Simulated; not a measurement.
# Co3Mo3P3, a composed functional: a self-consistent calculation at fixed positions

Program: an electronic-structure code (development build), plane waves with its own PAW datasets. The cell is a known structure type with other elements put in, then strained and with its atoms displaced. It was generated, and needn't be a real material.

## Input

Lengths are in Å, energies in eV and positions fractional. Keys for the starting density, mixing and convergence are left out.

```yaml
crystal:
  lattice:
    - [2.895625, 4.916225, 0.095477]
    - [-2.722631, 4.816347, 0.138716]
    - [-0.027326, 0.08545, 3.787288]
  atoms:
    - { symbol: Co, position: [0.236017, 0.789133, 0.944756] }
    - { symbol: Co, position: [0.764084, 0.008839, 0.98445] }
    - { symbol: Co, position: [0.012466, 0.235058, 0.016119] }
    - { symbol: Mo, position: [0.556397, 0.421421, 0.518501] }
    - { symbol: Mo, position: [0.421307, 0.008217, 0.51054] }
    - { symbol: Mo, position: [0.998811, 0.597035, 0.531462] }
    - { symbol: P, position: [0.334741, 0.341957, 0.974954] }
    - { symbol: P, position: [0.67559, 0.6587, 0.035021] }
    - { symbol: P, position: [0.012796, 0.95391, 0.509096] }
kpoints:
  mp_grid: { grid: [4, 4, 5], shift: [0.5, 0.0, 0.5] }
magnetization:
  spin_polarized: false
scf:
  occupations: { method: fermi_dirac }
  lower_state_search: "off"
hamiltonian:
  pseudopotentials: { kind: paw }
  xc: { exchange: { pbe: 0.33, slater: 0.67 }, correlation: lda }
basis:
  ecutwfc: 420
```

## Result

- Free energy: -32191.1551 eV per cell, -3576.7950 eV per atom (its zero depends on the PAW datasets)
- Energy extrapolated to zero smearing: -32191.0353 eV per cell
- Valence electrons: 108
- k-points at the start of the run: 40
- Spin: not polarised

Electrons near each atom are the smooth valence density's integral over a sphere (radii in Å: Co 1.39, Mo 1.40, P 1.39). The spheres may overlap, only waves up to 11 Å⁻¹ are summed, and the values aren't ionic charges.

| Atom | Electrons |
|---|---|
| Co 1 | 18.06 |
| Co 2 | 17.77 |
| Co 3 | 17.69 |
| Mo 4 | 13.12 |
| Mo 5 | 13.04 |
| Mo 6 | 13.42 |
| P 7 | 5.77 |
| P 8 | 5.48 |
| P 9 | 6.35 |

Long-wave Fourier components of the smooth valence density, as its integral over the cell times exp(-iG·r), in electrons:

| h k l | d, Å | Re | Im |
|---|---|---|---|
| 1 0 0 | 4.940 | 8.82 | -2.69 |
| 1 1 0 | 4.860 | 9.25 | 1.39 |
| 0 1 0 | 4.788 | 12.0 | 0.27 |
| 0 0 1 | 3.784 | 15.3 | 8.40 |
| 1 1 1 | 3.056 | 12.7 | -0.68 |
| 0 1 1 | 3.023 | 13.0 | -1.82 |
| 1 0 1 | 3.018 | 21.2 | 0.45 |
| 1 0 -1 | 2.990 | 14.1 | 1.27 |
| 1 1 -1 | 2.920 | 19.0 | -8.10 |
| 0 1 -1 | 2.917 | 23.4 | -3.33 |
| 2 1 0 | 2.851 | -17.8 | -10.2 |
| 1 -1 0 | 2.808 | -11.8 | 6.18 |
| 1 2 0 | 2.764 | -10.5 | 8.81 |
| 2 0 0 | 2.470 | 3.04 | -0.63 |

This state isn't known to be the ground state.
